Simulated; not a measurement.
# Na6Mo2O6N2, a composed functional: a self-consistent calculation at fixed positions

Program: an electronic-structure code (development build), plane waves with its own PAW datasets. The cell matches entry 1533541 of the Crystallography Open Database, at 1.041 times its volume per atom.

## Input

Lengths are in Å, energies in eV and positions fractional. Keys for the starting density, mixing and convergence are left out.

```yaml
crystal:
  lattice:
    - [7.343969, 0.0, 0.0]
    - [0.0, 6.33403771, 0.0]
    - [0.0, 0.0, 5.71459967]
  atoms:
    - { symbol: Na, position: [0.244, 0.3277, 0.984] }
    - { symbol: Na, position: [0.256, 0.6723, 0.484] }
    - { symbol: Na, position: [0.756, 0.3277, 0.984] }
    - { symbol: Na, position: [0.744, 0.6723, 0.484] }
    - { symbol: Mo, position: [0.0, 0.8257, 0.0] }
    - { symbol: Mo, position: [0.5, 0.1743, 0.5] }
    - { symbol: O, position: [0.2056, 0.6902, 0.8975] }
    - { symbol: O, position: [0.2944, 0.3098, 0.3975] }
    - { symbol: O, position: [0.7944, 0.6902, 0.8975] }
    - { symbol: O, position: [0.7056, 0.3098, 0.3975] }
    - { symbol: Na, position: [0.5, 0.8386, 0.981] }
    - { symbol: Na, position: [0.0, 0.1614, 0.481] }
    - { symbol: "N", position: [0.5, 0.173, 0.8194] }
    - { symbol: "N", position: [0.0, 0.827, 0.3194] }
    - { symbol: O, position: [0.0, 0.101, 0.8975] }
    - { symbol: O, position: [0.5, 0.899, 0.3975] }
kpoints:
  mp_grid: { grid: [3, 3, 3], shift: [0.0, 0.0, 0.0] }
magnetization:
  spin_polarized: false
scf:
  occupations: { method: gaussian, width: 0.1232 }
  lower_state_search: "off"
hamiltonian:
  pseudopotentials: { kind: paw }
  xc: { exchange: pbe, correlation: vwn5 }
basis:
  ecutwfc: 420
```

## Result

- Free energy: -23241.6428 eV per cell, -1452.6027 eV per atom (its zero depends on the PAW datasets)
- Energy extrapolated to zero smearing: -23241.6428 eV per cell
- Valence electrons: 128
- k-points at the start of the run: 8
- Spin: not polarised

Electrons near each atom are the smooth valence density's integral over a sphere (radii in Å: Na 1.40, Mo 1.40, O 0.95, N 1.02). The spheres may overlap, only waves up to 11 Å⁻¹ are summed, and the values aren't ionic charges.

| Atom | Electrons |
|---|---|
| Na 1 | 8.38 |
| Na 2 | 8.38 |
| Na 3 | 8.38 |
| Na 4 | 8.38 |
| Mo 5 | 13.85 |
| Mo 6 | 13.85 |
| O 7 | 5.73 |
| O 8 | 5.73 |
| O 9 | 5.73 |
| O 10 | 5.73 |
| Na 11 | 8.35 |
| Na 12 | 8.35 |
| N 13 | 4.91 |
| N 14 | 4.91 |
| O 15 | 5.73 |
| O 16 | 5.73 |

Long-wave Fourier components of the smooth valence density, as its integral over the cell times exp(-iG·r), in electrons:

| h k l | d, Å | Re | Im |
|---|---|---|---|
| 0 1 0 | 6.334 | 9.48 | 0.00 |
| 1 1 0 | 4.796 | 0.00 | 11.8 |
| 1 -1 0 | 4.796 | 0.00 | -11.8 |
| 1 0 1 | 4.510 | 16.1 | 0.29 |
| 1 0 -1 | 4.510 | 16.1 | -0.29 |
| 0 1 1 | 4.243 | 0.09 | 11.3 |
| 0 1 -1 | 4.243 | -0.09 | 11.3 |
| 1 1 1 | 3.674 | 3.44 | -0.75 |
| 1 1 -1 | 3.674 | 3.44 | 0.75 |
| 1 -1 1 | 3.674 | 3.44 | -0.75 |
| 1 -1 -1 | 3.674 | 3.44 | 0.75 |
| 2 0 0 | 3.672 | 4.54 | 0.00 |
| 2 1 0 | 3.177 | 44.4 | 0.00 |
| 2 -1 0 | 3.177 | 44.4 | 0.00 |

This state isn't known to be the ground state.
